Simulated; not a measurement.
# Na4Ag2As2, a composed functional: a self-consistent calculation at fixed positions

Program: an electronic-structure code (development build), plane waves with its own PAW datasets. The cell is disordered. It was generated, and needn't be a real material.

## Input

Lengths are in Å, energies in eV and positions fractional. Keys for the starting density, mixing and convergence are left out.

```yaml
crystal:
  lattice:
    - [5.218782, -0.132483, 1.302847]
    - [-0.550349, 5.631289, -0.107077]
    - [-0.450882, 0.092208, 6.815445]
  atoms:
    - { symbol: Na, position: [0.606089, 0.414708, 0.353171] }
    - { symbol: Na, position: [0.166244, 0.007158, 0.77239] }
    - { symbol: Na, position: [0.622444, 0.69217, 0.789404] }
    - { symbol: Na, position: [0.054559, 0.493318, 0.981423] }
    - { symbol: Ag, position: [0.108167, 0.110048, 0.321545] }
    - { symbol: Ag, position: [0.094496, 0.583007, 0.505455] }
    - { symbol: As, position: [0.713991, 0.197321, 0.70507] }
    - { symbol: As, position: [0.706071, 0.889085, 0.164707] }
kpoints:
  mp_grid: { grid: [4, 3, 3], shift: [0.5, 0.5, 0.5] }
magnetization:
  spin_polarized: false
scf:
  occupations: { method: fermi_dirac }
  lower_state_search: "off"
hamiltonian:
  pseudopotentials: { kind: paw }
  xc: { exchange: pbe, correlation: pbe }
basis:
  ecutwfc: 420
```

## Result

- Free energy: -30838.7010 eV per cell, -3854.8376 eV per atom (its zero depends on the PAW datasets)
- Energy extrapolated to zero smearing: -30838.6444 eV per cell
- Valence electrons: 104
- k-points at the start of the run: 18
- Spin: not polarised

Electrons near each atom are the smooth valence density's integral over a sphere (radii in Å: Na 1.40, Ag 1.40, As 1.40). The spheres may overlap, only waves up to 11 Å⁻¹ are summed, and the values aren't ionic charges.

| Atom | Electrons |
|---|---|
| Na 1 | 8.32 |
| Na 2 | 8.31 |
| Na 3 | 8.35 |
| Na 4 | 8.24 |
| Ag 5 | 17.90 |
| Ag 6 | 17.92 |
| As 7 | 13.84 |
| As 8 | 13.75 |

Long-wave Fourier components of the smooth valence density, as the integral over the cell of the density times exp(-iG·r), in electrons:

| h k l | d, Å | Re | Im |
|---|---|---|---|
| 0 0 1 | 6.721 | -15.4 | -3.15 |
| 0 1 0 | 5.614 | 3.21 | -3.71 |
| 1 0 0 | 5.253 | 19.5 | 6.70 |
| 1 0 1 | 4.553 | -13.9 | 4.69 |
| 0 1 1 | 4.359 | 8.06 | 1.19 |
| 0 1 -1 | 4.260 | 9.42 | 13.7 |
| 1 -1 0 | 4.101 | -0.44 | 6.14 |
| 1 0 -1 | 3.821 | -4.28 | 15.7 |
| 1 -1 1 | 3.709 | 12.9 | -10.6 |
| 1 1 0 | 3.616 | -2.46 | -0.58 |
| 1 1 1 | 3.385 | -14.7 | 3.26 |
| 0 0 2 | 3.361 | -17.1 | 7.89 |
| 1 -1 -1 | 3.325 | 2.14 | 29.4 |
| 1 0 2 | 3.093 | 31.9 | -11.3 |

This state isn't known to be the ground state.
